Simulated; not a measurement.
# Te2NiSe6, r2SCAN with spin-orbit coupling: a self-consistent calculation at fixed positions

Program: an electronic-structure code (development build), plane waves with its own PAW datasets. The cell is a known structure type with other elements put in, at an estimated volume. It was generated, and needn't be a real material.

## Input

Lengths are in Å, energies in eV and positions fractional. Keys for the starting density, mixing and convergence are left out.

```yaml
crystal:
  lattice:
    - [8.069607, 0.0, 0.0]
    - [-4.034804, 6.988489, 0.0]
    - [0.0, 0.0, 4.088234]
  atoms:
    - { symbol: Te, position: [0.3333, 0.6667, 0.0] }
    - { symbol: Te, position: [0.6667, 0.3333, 0.0] }
    - { symbol: Ni, position: [0.0, 0.0, 0.5] }
    - { symbol: Se, position: [0.6126, 0.0, 0.5] }
    - { symbol: Se, position: [0.3874, 0.3874, 0.5] }
    - { symbol: Se, position: [0.0, 0.6126, 0.5] }
    - { symbol: Se, position: [0.2386, 0.0, 0.0] }
    - { symbol: Se, position: [0.7614, 0.7614, 0.0] }
    - { symbol: Se, position: [0.0, 0.2386, 0.0] }
kpoints:
  mp_grid: { grid: [3, 3, 5], shift: [0.0, 0.0, 0.0] }
magnetization:
  noncollinear: true
  spin_orbit: true
scf:
  occupations: { method: cold, width: 0.2472 }
hamiltonian:
  pseudopotentials: { kind: paw_fr }
  xc: r2scan
basis:
  ecutwfc: 500
```

## Result

- Free energy: -52654.5990 eV per cell, -5850.5110 eV per atom (its zero depends on the PAW datasets)
- Energy extrapolated to zero smearing: -52654.6109 eV per cell
- Valence electrons: 146
- k-points at the start of the run: 12
- Spin: spinor wavefunctions, with every site's spin moment under 0.01 μB

Electrons near each atom are the smooth valence density's integral over a sphere (radii in Å: Te 1.40, Ni 1.38, Se 1.40). The spheres may overlap, only waves up to 11 Å⁻¹ are summed, and the values aren't ionic charges.

| Atom | Electrons |
|---|---|
| Te 1 | 13.74 |
| Te 2 | 13.74 |
| Ni 3 | 16.95 |
| Se 4 | 14.67 |
| Se 5 | 14.67 |
| Se 6 | 14.67 |
| Se 7 | 14.64 |
| Se 8 | 14.64 |
| Se 9 | 14.64 |

Long-wave Fourier components of the smooth valence density, as its integral over the cell times exp(-iG·r), in electrons:

| h k l | d, Å | Re | Im |
|---|---|---|---|
| 0 1 0 | 6.989 | 11.9 | 0.00 |
| 1 0 0 | 6.989 | 11.9 | 0.00 |
| 1 -1 0 | 6.989 | 11.9 | 0.00 |
| 0 0 1 | 4.088 | 7.67 | 0.00 |
| 1 1 0 | 4.035 | 9.98 | 5.55 |
| 1 -2 0 | 4.035 | 9.98 | 5.55 |
| 2 -1 0 | 4.035 | 9.98 | -5.55 |
| 0 1 1 | 3.529 | -5.22 | 0.00 |
| 0 1 -1 | 3.529 | -5.22 | 0.00 |
| 1 0 1 | 3.529 | -5.22 | 0.00 |
| 1 0 -1 | 3.529 | -5.22 | 0.00 |
| 1 -1 1 | 3.529 | -5.23 | 0.00 |
| 1 -1 -1 | 3.529 | -5.23 | 0.00 |
| 0 2 0 | 3.494 | 7.93 | 0.00 |

A later search on this cell and these settings reached a state 17 meV per atom lower, so the state above isn't the ground state.
